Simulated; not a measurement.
# Ir8Cr4, r2SCAN: a self-consistent calculation at fixed positions

Program: an electronic-structure code (development build), plane waves with its own PAW datasets. The cell is a known structure type with other elements put in, at an estimated volume. It was generated, and needn't be a real material.

## Input

Lengths are in Å, energies in eV and positions fractional. Keys for the starting density, mixing and convergence are left out.

```yaml
crystal:
  lattice:
    - [2.524467, 4.138323, 0.0]
    - [2.524467, -4.138323, 0.0]
    - [0.0, 0.0, -7.627497]
  atoms:
    - { symbol: Ir, position: [0.0, 0.0, 0.0] }
    - { symbol: Ir, position: [0.0, 0.0, 0.5] }
    - { symbol: Cr, position: [0.333, 0.667, 0.937] }
    - { symbol: Cr, position: [0.667, 0.333, 0.437] }
    - { symbol: Cr, position: [0.667, 0.333, 0.063] }
    - { symbol: Cr, position: [0.333, 0.667, 0.563] }
    - { symbol: Ir, position: [0.333, 0.167, 0.75] }
    - { symbol: Ir, position: [0.667, 0.833, 0.25] }
    - { symbol: Ir, position: [0.167, 0.333, 0.25] }
    - { symbol: Ir, position: [0.833, 0.667, 0.75] }
    - { symbol: Ir, position: [0.833, 0.167, 0.75] }
    - { symbol: Ir, position: [0.167, 0.833, 0.25] }
kpoints:
  mp_grid: { grid: [4, 4, 3], shift: [0.5, 0.5, 0.5] }
magnetization:
  spin_polarized: false
scf:
  occupations: { method: fermi_dirac }
  lower_state_search: "off"
hamiltonian:
  pseudopotentials: { kind: paw }
  xc: r2scan
basis:
  ecutwfc: 500
```

## Result

- Free energy: -109109.8757 eV per cell, -9092.4896 eV per atom (its zero depends on the PAW datasets)
- Energy extrapolated to zero smearing: -109109.6193 eV per cell
- Valence electrons: 192
- k-points at the start of the run: 12
- Spin: not polarised

Electrons near each atom are the smooth valence density's integral over a sphere (radii in Å: Ir 1.40, Cr 1.40). The spheres may overlap, only waves up to 11 Å⁻¹ are summed, and the values aren't ionic charges.

| Atom | Electrons |
|---|---|
| Ir 1 | 17.10 |
| Ir 2 | 17.10 |
| Cr 3 | 13.36 |
| Cr 4 | 13.36 |
| Cr 5 | 13.36 |
| Cr 6 | 13.36 |
| Ir 7 | 16.86 |
| Ir 8 | 16.86 |
| Ir 9 | 16.86 |
| Ir 10 | 16.86 |
| Ir 11 | 17.03 |
| Ir 12 | 17.03 |

Long-wave Fourier components of the smooth valence density, as its integral over the cell times exp(-iG·r), in electrons:

| h k l | d, Å | Re | Im |
|---|---|---|---|
| 0 1 0 | 4.310 | 16.2 | 0.00 |
| 1 0 0 | 4.310 | 16.2 | 0.00 |
| 1 -1 0 | 4.138 | 15.6 | 0.00 |
| 0 0 2 | 3.814 | -18.1 | 0.00 |
| 0 1 1 | 3.752 | 6.42 | 0.00 |
| 0 1 -1 | 3.752 | -6.42 | 0.00 |
| 1 0 1 | 3.752 | -6.42 | 0.00 |
| 1 0 -1 | 3.752 | 6.42 | 0.00 |
| 1 -1 1 | 3.637 | 6.17 | 0.00 |
| 1 -1 -1 | 3.637 | -6.17 | 0.00 |
| 0 1 2 | 2.856 | -3.15 | 0.00 |
| 0 1 -2 | 2.856 | -3.15 | 0.00 |
| 1 0 2 | 2.856 | -3.15 | 0.00 |
| 1 0 -2 | 2.856 | -3.15 | 0.00 |

This state isn't known to be the ground state.
